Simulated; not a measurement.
# Ge2BLi4, a composed functional: a self-consistent calculation at fixed positions

Program: an electronic-structure code (development build), plane waves with its own PAW datasets. The cell is strained, with displaced atoms. It was generated, and needn't be a real material.

## Input

Lengths are in Å, energies in eV and positions fractional. Keys for the starting density, mixing and convergence are left out.

```yaml
crystal:
  lattice:
    - [4.44142, 0.067159, -0.075197]
    - [-2.162549, 3.912499, 0.12835]
    - [-2.304274, 1.425248, 6.225437]
  atoms:
    - { symbol: Ge, position: [0.409821, 0.59198, 0.223887] }
    - { symbol: Ge, position: [0.267559, 0.713076, 0.806104] }
    - { symbol: B, position: [0.106485, 0.864111, 0.371853] }
    - { symbol: Li, position: [0.838851, 0.167157, 0.504094] }
    - { symbol: Li, position: [0.698549, 0.288759, 0.108317] }
    - { symbol: Li, position: [0.994161, 0.995492, 0.984352] }
    - { symbol: Li, position: [0.535555, 0.4553, 0.620158] }
kpoints:
  mp_grid: { grid: [5, 5, 3], shift: [0.0, 0.5, 0.5] }
magnetization:
  spin_polarized: false
scf:
  occupations: { method: fermi_dirac }
  lower_state_search: "off"
hamiltonian:
  pseudopotentials: { kind: paw }
  xc: { exchange: r2scan, correlation: pbesol }
basis:
  ecutwfc: 500
```

## Result

- Free energy: -9594.6778 eV per cell, -1370.6683 eV per atom (its zero depends on the PAW datasets)
- Energy extrapolated to zero smearing: -9594.6338 eV per cell
- Valence electrons: 43
- k-points at the start of the run: 38
- Spin: not polarised

Electrons near each atom are the smooth valence density's integral over a sphere (radii in Å: Ge 1.40, B 1.15, Li 1.40). The spheres may overlap, only waves up to 11 Å⁻¹ are summed, and the values aren't ionic charges.

| Atom | Electrons |
|---|---|
| Ge 1 | 12.88 |
| Ge 2 | 12.86 |
| B 3 | 2.21 |
| Li 4 | 2.58 |
| Li 5 | 2.68 |
| Li 6 | 2.72 |
| Li 7 | 2.70 |

Long-wave Fourier components of the smooth valence density, as its integral over the cell times exp(-iG·r), in electrons:

| h k l | d, Å | Re | Im |
|---|---|---|---|
| 0 0 1 | 6.150 | 4.84 | -1.83 |
| 1 0 0 | 3.828 | -8.50 | -13.7 |
| 0 1 0 | 3.818 | -9.86 | 13.7 |
| 1 -1 -1 | 3.777 | -7.48 | 13.9 |
| 0 1 1 | 3.688 | -4.92 | 9.26 |
| 1 0 -1 | 3.617 | -5.29 | -10.4 |
| 1 -1 0 | 3.463 | -4.27 | 11.1 |
| 0 0 2 | 3.075 | -12.8 | 1.29 |
| 1 -1 -2 | 3.020 | 3.62 | -2.60 |
| 1 0 1 | 2.976 | 3.39 | 1.62 |
| 0 1 -1 | 2.929 | 2.84 | -0.49 |
| 0 1 2 | 2.759 | 4.02 | -9.23 |
| 1 0 -2 | 2.696 | 3.42 | 8.19 |
| 1 -1 1 | 2.586 | 2.42 | -7.95 |

This state isn't known to be the ground state.
